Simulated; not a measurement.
# TlBiS2, PBEsol: a self-consistent calculation at fixed positions

Program: an electronic-structure code (development build), plane waves with its own PAW datasets. The cell matches entry 2209681 of the Crystallography Open Database, at 0.993 times its volume per atom.

## Input

Lengths are in Å, energies in eV and positions fractional. Keys for the starting density, mixing and convergence are left out.

```yaml
crystal:
  lattice:
    - [2.047118, 3.545708, 0.0]
    - [-2.047118, 3.545708, 0.0]
    - [0.0, -2.363805, 7.273147]
  atoms:
    - { symbol: Tl, position: [0.5, 0.5, 0.5] }
    - { symbol: Bi, position: [0.0, 0.0, 0.0] }
    - { symbol: S, position: [0.2624, 0.2624, 0.7872] }
    - { symbol: S, position: [0.7376, 0.7376, 0.2128] }
kpoints:
  mp_grid: { grid: [5, 5, 3], shift: [0.0, 0.0, 0.5] }
magnetization:
  spin_polarized: false
scf:
  occupations: { method: gaussian, width: 0.1196 }
  lower_state_search: "off"
hamiltonian:
  pseudopotentials: { kind: paw }
  xc: pbesol
basis:
  ecutwfc: 420
```

## Result

- Free energy: -25309.1752 eV per cell, -6327.2938 eV per atom (its zero depends on the PAW datasets)
- Energy extrapolated to zero smearing: -25309.1752 eV per cell
- Valence electrons: 40
- k-points at the start of the run: 24
- Spin: not polarised

Electrons near each atom are the smooth valence density's integral over a sphere (radii in Å: Tl 1.40, Bi 1.40, S 1.32). The spheres may overlap, only waves up to 11 Å⁻¹ are summed, and the values aren't ionic charges.

| Atom | Electrons |
|---|---|
| Tl 1 | 11.16 |
| Bi 2 | 12.65 |
| S 3 | 5.21 |
| S 4 | 5.21 |

Long-wave Fourier components of the smooth valence density, as its integral over the cell times exp(-iG·r), in electrons:

| h k l | d, Å | Re | Im |
|---|---|---|---|
| 0 0 1 | 7.273 | 4.10 | 0.00 |
| 0 0 2 | 3.637 | 11.4 | 0.00 |
| 1 0 0 | 3.500 | 0.52 | 0.00 |
| 0 1 0 | 3.500 | 0.52 | 0.00 |
| 1 1 -1 | 3.500 | 0.52 | 0.00 |
| 1 0 -1 | 3.372 | 10.3 | 0.00 |
| 0 1 -1 | 3.372 | 10.3 | 0.00 |
| 1 1 0 | 3.372 | 10.3 | 0.00 |
| 1 0 1 | 2.973 | 19.5 | 0.00 |
| 0 1 1 | 2.973 | 19.5 | 0.00 |
| 1 1 -2 | 2.973 | 19.5 | 0.00 |
| 1 0 -2 | 2.752 | -0.84 | 0.00 |
| 0 1 -2 | 2.752 | -0.84 | 0.00 |
| 1 1 1 | 2.752 | -0.83 | 0.00 |

This state isn't known to be the ground state.
